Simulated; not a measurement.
# Pb2Pd4Y2, a composed functional: a self-consistent calculation at fixed positions

Program: an electronic-structure code (development build), plane waves with its own PAW datasets. The cell is strained, with displaced atoms. It was generated, and needn't be a real material.

## Input

Lengths are in Å, energies in eV and positions fractional. Keys for the starting density, mixing and convergence are left out.

```yaml
crystal:
  lattice:
    - [-3.37857, -0.010844, 3.377708]
    - [3.389119, -0.001015, 3.388258]
    - [0.009829, 6.788689, -0.011858]
  atoms:
    - { symbol: Pb, position: [0.989677, 0.991398, 0.052252] }
    - { symbol: Pb, position: [0.502375, 0.509656, 0.488943] }
    - { symbol: Pd, position: [0.988094, 0.509726, 0.241056] }
    - { symbol: Pd, position: [0.501502, 0.957699, 0.734659] }
    - { symbol: Pd, position: [0.008702, 0.503864, 0.747771] }
    - { symbol: Pd, position: [0.478273, 0.020446, 0.259468] }
    - { symbol: "Y", position: [0.99182, 0.985634, 0.5036] }
    - { symbol: "Y", position: [0.492495, 0.492085, 0.976998] }
kpoints:
  mp_grid: { grid: [4, 4, 3], shift: [0.0, 0.5, 0.5] }
magnetization:
  spin_polarized: false
scf:
  occupations: { method: fermi_dirac }
  lower_state_search: "off"
hamiltonian:
  pseudopotentials: { kind: paw }
  xc:
    exchange: { pbe: { weight: 1.0, kappa: 1.044, mu: 0.1563 } }
    correlation: pbesol
basis:
  ecutwfc: 420
```

## Result

- Free energy: -59014.7306 eV per cell, -7376.8413 eV per atom (its zero depends on the PAW datasets)
- Energy extrapolated to zero smearing: -59014.6744 eV per cell
- Valence electrons: 122
- k-points at the start of the run: 24
- Spin: not polarised

Electrons near each atom are the smooth valence density's integral over a sphere (radii in Å: Pb 1.40, Pd 1.40, Y 1.40). The spheres may overlap, only waves up to 11 Å⁻¹ are summed, and the values aren't ionic charges.

| Atom | Electrons |
|---|---|
| Pb 1 | 12.22 |
| Pb 2 | 12.21 |
| Pd 3 | 17.42 |
| Pd 4 | 17.35 |
| Pd 5 | 17.32 |
| Pd 6 | 17.41 |
| Y 7 | 9.02 |
| Y 8 | 8.96 |

Long-wave Fourier components of the smooth valence density, as the integral over the cell of the density times exp(-iG·r), in electrons:

| h k l | d, Å | Re | Im |
|---|---|---|---|
| 0 0 1 | 6.789 | -2.58 | -3.23 |
| 0 1 0 | 4.792 | -0.62 | 4.87 |
| 1 0 0 | 4.777 | 0.08 | -0.73 |
| 0 1 -1 | 3.916 | 6.78 | 2.42 |
| 1 0 -1 | 3.915 | 7.53 | 3.19 |
| 0 1 1 | 3.914 | -2.54 | -4.91 |
| 1 0 1 | 3.899 | 7.57 | -3.29 |
| 0 0 2 | 3.394 | -23.9 | -5.26 |
| 1 -1 0 | 3.384 | -21.2 | -1.00 |
| 1 1 0 | 3.383 | -21.9 | -0.71 |
| 1 1 -1 | 3.032 | -1.11 | 3.06 |
| 1 -1 -1 | 3.032 | 9.05 | 1.85 |
| 1 -1 1 | 3.025 | -7.37 | -2.40 |
| 1 1 1 | 3.024 | 2.81 | -0.18 |

This state isn't known to be the ground state.
